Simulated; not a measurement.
# Ag6Tl2, PBE with spin-orbit coupling: a self-consistent calculation at fixed positions

Program: an electronic-structure code (development build), plane waves with its own PAW datasets. The cell is a known structure type with other elements put in, at an estimated volume. It was generated, and needn't be a real material.

## Input

Lengths are in Å, energies in eV and positions fractional. Keys for the starting density, mixing and convergence are left out.

```yaml
crystal:
  lattice:
    - [6.086871, 0.0, 0.0]
    - [0.0, 4.875412, 0.0]
    - [0.0, 0.0, 5.287561]
  atoms:
    - { symbol: Ag, position: [0.0, 0.25, 0.6631] }
    - { symbol: Ag, position: [0.5, 0.25, 0.6631] }
    - { symbol: Ag, position: [0.5, 0.75, 0.3369] }
    - { symbol: Ag, position: [0.0, 0.75, 0.3369] }
    - { symbol: Ag, position: [0.25, 0.75, 0.8277] }
    - { symbol: Ag, position: [0.75, 0.25, 0.1723] }
    - { symbol: Tl, position: [0.25, 0.25, 0.1687] }
    - { symbol: Tl, position: [0.75, 0.75, 0.8313] }
kpoints:
  mp_grid: { grid: [3, 4, 4], shift: [0.0, 0.5, 0.5] }
magnetization:
  noncollinear: true
  spin_orbit: true
scf:
  occupations: { method: gaussian, width: 0.1264 }
hamiltonian:
  pseudopotentials: { kind: paw_fr }
  xc: pbe
basis:
  ecutwfc: 420
```

## Result

- Free energy: -68516.7815 eV per cell, -8564.5977 eV per atom (its zero depends on the PAW datasets)
- Energy extrapolated to zero smearing: -68516.7723 eV per cell
- Valence electrons: 140
- k-points at the start of the run: 8
- Spin: spinor wavefunctions, with every site's spin moment under 0.01 μB

Electrons near each atom are the smooth valence density's integral over a sphere (radii in Å: Ag 1.40, Tl 1.40). The spheres may overlap, only waves up to 11 Å⁻¹ are summed, and the values aren't ionic charges.

| Atom | Electrons |
|---|---|
| Ag 1 | 18.02 |
| Ag 2 | 18.02 |
| Ag 3 | 18.02 |
| Ag 4 | 18.02 |
| Ag 5 | 18.01 |
| Ag 6 | 18.01 |
| Tl 7 | 11.35 |
| Tl 8 | 11.35 |

Long-wave Fourier components of the smooth valence density, as its integral over the cell times exp(-iG·r), in electrons:

| h k l | d, Å | Re | Im |
|---|---|---|---|
| 0 0 1 | 5.288 | -8.65 | 0.00 |
| 1 0 1 | 3.992 | 10.9 | 0.00 |
| 1 0 -1 | 3.992 | -10.9 | 0.00 |
| 1 1 0 | 3.805 | 12.0 | 0.00 |
| 1 -1 0 | 3.805 | -12.0 | 0.00 |
| 0 1 1 | 3.584 | 9.08 | 0.00 |
| 0 1 -1 | 3.584 | -9.08 | 0.00 |
| 1 1 1 | 3.089 | 5.12 | 0.00 |
| 1 1 -1 | 3.089 | 5.12 | 0.00 |
| 1 -1 1 | 3.089 | -5.12 | 0.00 |
| 1 -1 -1 | 3.089 | -5.12 | 0.00 |
| 2 0 0 | 3.043 | 11.5 | 0.00 |
| 0 0 2 | 2.644 | -39.9 | 0.00 |
| 2 0 1 | 2.638 | -40.0 | 0.00 |

This state isn't known to be the ground state.
